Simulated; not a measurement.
# Al2Ti6, PBE: a self-consistent calculation at fixed positions

Program: an electronic-structure code (development build), plane waves with its own PAW datasets. The cell is strained, with displaced atoms. It was generated, and needn't be a real material.

## Input

Lengths are in Å, energies in eV and positions fractional. Keys for the starting density, mixing and convergence are left out.

```yaml
crystal:
  lattice:
    - [2.844282, 4.925112, -0.005631]
    - [-5.693765, 0.002997, 0.003377]
    - [-0.002718, -0.003664, 4.584881]
  atoms:
    - { symbol: Al, position: [0.676358, 0.331644, 0.26275] }
    - { symbol: Al, position: [0.330563, 0.658067, 0.725951] }
    - { symbol: Ti, position: [0.669727, 0.815477, 0.261911] }
    - { symbol: Ti, position: [0.822918, 0.681781, 0.74712] }
    - { symbol: Ti, position: [0.171254, 0.831982, 0.251044] }
    - { symbol: Ti, position: [0.344435, 0.172669, 0.739626] }
    - { symbol: Ti, position: [0.165797, 0.339873, 0.255627] }
    - { symbol: Ti, position: [0.842634, 0.17567, 0.730788] }
kpoints:
  mp_grid: { grid: [4, 4, 4], shift: [0.0, 0.5, 0.5] }
magnetization:
  spin_polarized: false
scf:
  occupations: { method: fermi_dirac }
  lower_state_search: "off"
hamiltonian:
  pseudopotentials: { kind: paw }
  xc: pbe
basis:
  ecutwfc: 420
```

## Result

- Free energy: -16074.8808 eV per cell, -2009.3601 eV per atom (its zero depends on the PAW datasets)
- Energy extrapolated to zero smearing: -16074.7697 eV per cell
- Valence electrons: 78
- k-points at the start of the run: 32
- Spin: not polarised

Electrons near each atom are the smooth valence density's integral over a sphere (radii in Å: Al 1.40, Ti 1.40). The spheres may overlap, only waves up to 11 Å⁻¹ are summed, and the values aren't ionic charges.

| Atom | Electrons |
|---|---|
| Al 1 | 2.39 |
| Al 2 | 2.41 |
| Ti 3 | 11.08 |
| Ti 4 | 11.07 |
| Ti 5 | 11.02 |
| Ti 6 | 11.02 |
| Ti 7 | 11.07 |
| Ti 8 | 11.05 |

Long-wave Fourier components of the smooth valence density, as its integral over the cell times exp(-iG·r), in electrons:

| h k l | d, Å | Re | Im |
|---|---|---|---|
| 0 1 0 | 4.932 | 6.60 | 0.68 |
| 1 -1 0 | 4.928 | 9.40 | 0.56 |
| 1 0 0 | 4.927 | 7.48 | 0.39 |
| 0 0 1 | 4.585 | -3.48 | -0.07 |
| 1 -1 -1 | 3.360 | -11.8 | -1.71 |
| 1 0 -1 | 3.359 | 12.5 | -0.12 |
| 0 1 1 | 3.358 | 12.3 | 1.88 |
| 0 1 -1 | 3.358 | -13.6 | -0.29 |
| 1 0 1 | 3.354 | -12.7 | -1.26 |
| 1 -1 1 | 3.354 | 11.3 | -0.34 |
| 1 -2 0 | 2.847 | -13.0 | -4.17 |
| 1 1 0 | 2.846 | -13.0 | -0.37 |
| 2 -1 0 | 2.844 | -13.0 | 4.50 |
| 0 2 0 | 2.466 | -21.2 | 0.66 |

This state isn't known to be the ground state.
